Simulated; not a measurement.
# CoSe4SnCu2, a composed functional: a self-consistent calculation at fixed positions

Program: an electronic-structure code (development build), plane waves with its own PAW datasets. The cell is disordered. It was generated, and needn't be a real material.

## Input

Lengths are in Å, energies in eV and positions fractional. Keys for the starting density, mixing and convergence are left out.

```yaml
crystal:
  lattice:
    - [5.993144, -1.232555, 0.653219]
    - [0.548786, 4.723955, 1.463378]
    - [0.164944, -0.547199, 6.163113]
  atoms:
    - { symbol: Co, position: [0.723694, 0.573179, 0.444774] }
    - { symbol: Se, position: [0.418606, 0.905941, 0.273415] }
    - { symbol: Se, position: [0.045193, 0.409858, 0.16655] }
    - { symbol: Se, position: [0.880875, 0.975081, 0.641336] }
    - { symbol: Se, position: [0.436319, 0.885979, 0.718892] }
    - { symbol: Sn, position: [0.127613, 0.471637, 0.652487] }
    - { symbol: Cu, position: [0.561347, 0.346742, 0.903892] }
    - { symbol: Cu, position: [0.070865, 0.95655, 0.020146] }
kpoints:
  mp_grid: { grid: [3, 4, 3], shift: [0.0, 0.0, 0.0] }
magnetization:
  spin_polarized: false
scf:
  occupations: { method: fermi_dirac }
  lower_state_search: "off"
hamiltonian:
  pseudopotentials: { kind: paw }
  xc: { exchange: { rpw86: 0.54, pbe: 0.46 }, correlation: lyp }
basis:
  ecutwfc: 420
```

## Result

- Free energy: -46414.6803 eV per cell, -5801.8350 eV per atom (its zero depends on the PAW datasets)
- Energy extrapolated to zero smearing: -46414.5245 eV per cell
- Valence electrons: 133
- k-points at the start of the run: 19
- Spin: not polarised

Electrons near each atom are the smooth valence density's integral over a sphere (radii in Å: Co 1.39, Se 1.40, Sn 1.40, Cu 1.40). The spheres may overlap, only waves up to 11 Å⁻¹ are summed, and the values aren't ionic charges.

| Atom | Electrons |
|---|---|
| Co 1 | 16.06 |
| Se 2 | 14.78 |
| Se 3 | 14.90 |
| Se 4 | 14.87 |
| Se 5 | 14.83 |
| Sn 6 | 12.11 |
| Cu 7 | 18.02 |
| Cu 8 | 18.21 |

Long-wave Fourier components of the smooth valence density, as its integral over the cell times exp(-iG·r), in electrons:

| h k l | d, Å | Re | Im |
|---|---|---|---|
| 1 0 0 | 6.062 | 3.84 | -0.94 |
| 0 0 1 | 5.967 | 3.78 | 10.6 |
| 0 1 0 | 4.845 | 5.86 | 6.61 |
| 1 0 1 | 4.651 | -0.39 | -24.7 |
| 0 1 1 | 4.252 | 12.0 | -12.0 |
| 1 -1 0 | 3.954 | -3.91 | -8.13 |
| 1 0 -1 | 3.941 | 9.23 | -8.47 |
| 1 1 0 | 3.635 | 2.08 | -17.2 |
| 1 1 1 | 3.551 | 1.11 | 26.1 |
| 1 -1 -1 | 3.415 | 6.19 | -25.6 |
| 0 1 -1 | 3.409 | 5.28 | -24.2 |
| 1 -1 1 | 3.189 | 1.24 | -8.05 |
| 2 0 0 | 3.031 | 30.7 | -11.6 |
| 0 0 2 | 2.983 | -1.96 | -10.6 |

This state isn't known to be the ground state.
